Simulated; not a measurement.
# AuKSn, r2SCAN: a self-consistent calculation at fixed positions

Program: an electronic-structure code (development build), plane waves with its own PAW datasets. The cell is a known structure type with other elements put in, at an estimated volume, with no exact symmetry. It was generated, and needn't be a real material.

## Input

Lengths are in Å, energies in eV and positions fractional. Keys for the starting density, mixing and convergence are left out.

```yaml
crystal:
  lattice:
    - [-0.03660968, 3.47997689, 3.45506211]
    - [3.47168265, -0.05082151, 3.46927394]
    - [3.5797773, 3.60228237, -0.15891516]
  atoms:
    - { symbol: Au, position: [0.230648, 0.251684, 0.328397] }
    - { symbol: K, position: [0.497507, 0.505494, 0.501869] }
    - { symbol: Sn, position: [0.038522, 0.040294, 0.971249] }
kpoints:
  mp_grid: { grid: [5, 5, 4], shift: [0.0, 0.5, 0.5] }
magnetization:
  spin_polarized: false
scf:
  occupations: { method: fermi_dirac }
  lower_state_search: "off"
hamiltonian:
  pseudopotentials: { kind: paw }
  xc: r2scan
basis:
  ecutwfc: 500
```

## Result

- Free energy: -20744.3420 eV per cell, -6914.7807 eV per atom (its zero depends on the PAW datasets)
- Energy extrapolated to zero smearing: -20744.2999 eV per cell
- Valence electrons: 42
- k-points at the start of the run: 50
- Spin: not polarised

Electrons near each atom are the smooth valence density's integral over a sphere (radii in Å: Au 1.40, K 1.40, Sn 1.40). The spheres may overlap, only waves up to 11 Å⁻¹ are summed, and the values aren't ionic charges.

| Atom | Electrons |
|---|---|
| Au 1 | 17.85 |
| K 2 | 7.96 |
| Sn 3 | 12.11 |

Long-wave Fourier components of the smooth valence density, as its integral over the cell times exp(-iG·r), in electrons:

| h k l | d, Å | Re | Im |
|---|---|---|---|
| 0 0 1 | 4.250 | -3.36 | -11.2 |
| 0 1 0 | 4.081 | 3.33 | -16.8 |
| 1 0 0 | 4.060 | 5.27 | -16.9 |
| 1 1 1 | 4.003 | 8.64 | 10.5 |
| 1 0 1 | 3.563 | 2.52 | 4.31 |
| 0 1 1 | 3.541 | 3.24 | 5.50 |
| 1 1 0 | 3.536 | 0.58 | -5.98 |
| 0 1 -1 | 2.572 | 19.5 | 1.66 |
| 1 0 -1 | 2.554 | 18.7 | 3.03 |
| 1 1 2 | 2.535 | 17.3 | -8.69 |
| 1 -1 0 | 2.489 | 20.5 | 1.55 |
| 1 2 1 | 2.454 | 18.5 | -7.50 |
| 2 1 1 | 2.452 | 18.9 | -6.06 |
| 1 0 2 | 2.195 | 8.55 | 5.97 |

This state isn't known to be the ground state.
